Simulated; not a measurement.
# GaAgCs2Br6, r2SCAN: a self-consistent calculation at fixed positions

Program: an electronic-structure code (development build), plane waves with its own PAW datasets. The cell is a slab in vacuum. It was generated, and needn't be a real material.

## Input

Lengths are in Å, energies in eV and positions fractional. Keys for the starting density, mixing and convergence are left out.

```yaml
crystal:
  lattice:
    - [7.770959, 0.0, 0.0]
    - [4.032825, -6.771935, 0.0]
    - [0.0, 0.0, 22.01707451]
  atoms:
    - { symbol: Ga, position: [0.30741, 0.297249, 0.61393599] }
    - { symbol: Ag, position: [0.573065, 0.683995, 0.45472105] }
    - { symbol: Cs, position: [0.263373, 0.294876, 0.38606401] }
    - { symbol: Cs, position: [0.934704, 0.981058, 0.52995966] }
    - { symbol: Br, position: [0.445101, 0.484895, 0.53299181] }
    - { symbol: Br, position: [0.456985, 0.993331, 0.52591005] }
    - { symbol: Br, position: [0.799197, 0.806034, 0.3919919] }
    - { symbol: Br, position: [0.786418, 0.288835, 0.39502721] }
    - { symbol: Br, position: [0.298285, 0.795316, 0.40585354] }
    - { symbol: Br, position: [0.963297, 0.459955, 0.52667487] }
kpoints:
  mp_grid: { grid: [3, 3, 1], shift: [0.0, 0.5, 0.0] }
magnetization:
  spin_polarized: false
scf:
  occupations: { method: fermi_dirac }
  lower_state_search: "off"
hamiltonian:
  pseudopotentials: { kind: paw }
  xc: r2scan
efield:
  axis: 3
  dipole_correction: true
basis:
  ecutwfc: 500
```

## Result

- Free energy: -39531.2637 eV per cell, -3953.1264 eV per atom (its zero depends on the PAW datasets)
- Energy extrapolated to zero smearing: -39531.1659 eV per cell
- Valence electrons: 92
- k-points at the start of the run: 5
- Spin: not polarised

Electrons near each atom are the smooth valence density's integral over a sphere (radii in Å: Ga 1.40, Ag 1.40, Cs 1.40, Br 1.40). The spheres may overlap, only waves up to 11 Å⁻¹ are summed, and the values aren't ionic charges.

| Atom | Electrons |
|---|---|
| Ga 1 | 11.48 |
| Ag 2 | 18.15 |
| Cs 3 | 6.67 |
| Cs 4 | 6.67 |
| Br 5 | 6.03 |
| Br 6 | 6.08 |
| Br 7 | 5.99 |
| Br 8 | 5.97 |
| Br 9 | 6.34 |
| Br 10 | 6.01 |

Long-wave Fourier components of the smooth valence density, as its integral over the cell times exp(-iG·r), in electrons:

| h k l | d, Å | Re | Im |
|---|---|---|---|
| 0 0 1 | 22.017 | -80.0 | -9.74 |
| 0 0 2 | 11.008 | 50.0 | 14.6 |
| 0 0 3 | 7.339 | -16.6 | -13.0 |
| 1 1 0 | 6.803 | -10.6 | -8.55 |
| 0 1 0 | 6.772 | -9.02 | 2.45 |
| 1 0 0 | 6.677 | -18.0 | -3.71 |
| 1 1 1 | 6.500 | -1.81 | 5.50 |
| 1 1 -1 | 6.500 | 17.1 | 14.2 |
| 0 1 1 | 6.473 | 18.5 | -5.56 |
| 0 1 -1 | 6.473 | -2.91 | -4.74 |
| 1 0 1 | 6.389 | 25.3 | 2.24 |
| 1 0 -1 | 6.389 | 7.63 | 0.24 |
| 1 1 2 | 5.787 | 15.6 | -5.90 |
| 1 1 -2 | 5.787 | -16.9 | -19.4 |

This state isn't known to be the ground state.
